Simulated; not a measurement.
# ScAg, PBE: a self-consistent calculation at fixed positions

Program: an electronic-structure code (development build), plane waves with its own PAW datasets. The cell is a known structure type with other elements put in, at an estimated volume. It was generated, and needn't be a real material.

## Input

Lengths are in Å, energies in eV and positions fractional. Keys for the starting density, mixing and convergence are left out.

```yaml
crystal:
  lattice:
    - [3.488152, 0.0, 0.0]
    - [0.0, 3.488152, 0.0]
    - [0.0, 0.0, 3.488152]
  atoms:
    - { symbol: Sc, position: [0.5, 0.5, 0.5] }
    - { symbol: Ag, position: [0.0, 0.0, 0.0] }
kpoints:
  mp_grid: { grid: [5, 5, 5], shift: [0.5, 0.5, 0.5] }
magnetization:
  spin_polarized: false
scf:
  occupations: { method: fermi_dirac }
  lower_state_search: "off"
hamiltonian:
  pseudopotentials: { kind: paw }
  xc: pbe
basis:
  ecutwfc: 420
```

## Result

- Free energy: -9726.9078 eV per cell, -4863.4539 eV per atom (its zero depends on the PAW datasets)
- Energy extrapolated to zero smearing: -9726.8616 eV per cell
- Valence electrons: 30
- k-points at the start of the run: 10
- Spin: not polarised

Electrons near each atom are the smooth valence density's integral over a sphere (radii in Å: Sc 1.40, Ag 1.40). The spheres may overlap, only waves up to 11 Å⁻¹ are summed, and the values aren't ionic charges.

| Atom | Electrons |
|---|---|
| Sc 1 | 9.39 |
| Ag 2 | 18.12 |

Long-wave Fourier components of the smooth valence density, as its integral over the cell times exp(-iG·r), in electrons:

| h k l | d, Å | Re | Im |
|---|---|---|---|
| 0 0 1 | 3.488 | 6.90 | 0.00 |
| 0 1 0 | 3.488 | 6.90 | 0.00 |
| 1 0 0 | 3.488 | 6.90 | 0.00 |
| 0 1 1 | 2.466 | 15.8 | 0.00 |
| 0 1 -1 | 2.466 | 15.8 | 0.00 |
| 1 0 1 | 2.466 | 15.8 | 0.00 |
| 1 0 -1 | 2.466 | 15.8 | 0.00 |
| 1 1 0 | 2.466 | 15.8 | 0.00 |
| 1 -1 0 | 2.466 | 15.8 | 0.00 |
| 1 1 1 | 2.014 | 4.17 | 0.00 |
| 1 1 -1 | 2.014 | 4.17 | 0.00 |
| 1 -1 1 | 2.014 | 4.17 | 0.00 |
| 1 -1 -1 | 2.014 | 4.17 | 0.00 |
| 0 0 2 | 1.744 | 10.0 | 0.00 |

This state isn't known to be the ground state.
